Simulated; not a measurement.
# La2Si4, PBE: a self-consistent calculation at fixed positions

Program: an electronic-structure code (development build), plane waves with its own PAW datasets. The cell is a known structure type with other elements put in, at an estimated volume. It was generated, and needn't be a real material.

## Input

Lengths are in Å, energies in eV and positions fractional. Keys for the starting density, mixing and convergence are left out.

```yaml
crystal:
  lattice:
    - [0.0, 4.30841, 0.0]
    - [4.30841, 0.0, 0.0]
    - [2.154205, 2.154205, -6.831993]
  atoms:
    - { symbol: La, position: [0.0, 0.0, 0.0] }
    - { symbol: La, position: [0.75, 0.25, 0.5] }
    - { symbol: Si, position: [0.414, 0.414, 0.172] }
    - { symbol: Si, position: [0.164, 0.664, 0.672] }
    - { symbol: Si, position: [0.336, 0.836, 0.328] }
    - { symbol: Si, position: [0.586, 0.586, 0.828] }
kpoints:
  mp_grid: { grid: [5, 5, 3], shift: [0.0, 0.0, 0.5] }
magnetization:
  spin_polarized: false
scf:
  occupations: { method: fermi_dirac }
  lower_state_search: "off"
hamiltonian:
  pseudopotentials: { kind: paw }
  xc: pbe
basis:
  ecutwfc: 420
```

## Result

- Free energy: -15047.4259 eV per cell, -2507.9043 eV per atom (its zero depends on the PAW datasets)
- Energy extrapolated to zero smearing: -15047.3853 eV per cell
- Valence electrons: 38
- k-points at the start of the run: 24
- Spin: not polarised

Electrons near each atom are the smooth valence density's integral over a sphere (radii in Å: La 1.40, Si 1.40). The spheres may overlap, only waves up to 11 Å⁻¹ are summed, and the values aren't ionic charges.

| Atom | Electrons |
|---|---|
| La 1 | 8.28 |
| La 2 | 8.28 |
| Si 3 | 3.55 |
| Si 4 | 3.55 |
| Si 5 | 3.55 |
| Si 6 | 3.55 |

Long-wave Fourier components of the smooth valence density, as its integral over the cell times exp(-iG·r), in electrons:

| h k l | d, Å | Re | Im |
|---|---|---|---|
| 0 1 0 | 4.109 | 2.65 | -2.65 |
| 0 1 1 | 4.109 | 2.65 | 2.65 |
| 1 0 0 | 4.109 | 2.65 | 2.65 |
| 1 0 1 | 4.109 | 2.65 | -2.65 |
| 0 0 2 | 3.416 | 6.40 | 0.00 |
| 0 1 2 | 3.130 | 4.36 | -4.36 |
| 0 1 -1 | 3.130 | 4.36 | 4.36 |
| 1 0 2 | 3.130 | 4.36 | 4.36 |
| 1 0 -1 | 3.130 | 4.36 | -4.36 |
| 1 1 0 | 2.782 | 8.47 | 0.00 |
| 1 1 2 | 2.782 | 8.47 | 0.00 |
| 1 -1 1 | 2.782 | 8.47 | 0.00 |
| 1 -1 -1 | 2.782 | 8.47 | 0.00 |
| 0 1 3 | 2.308 | 2.84 | 2.84 |

This state isn't known to be the ground state.
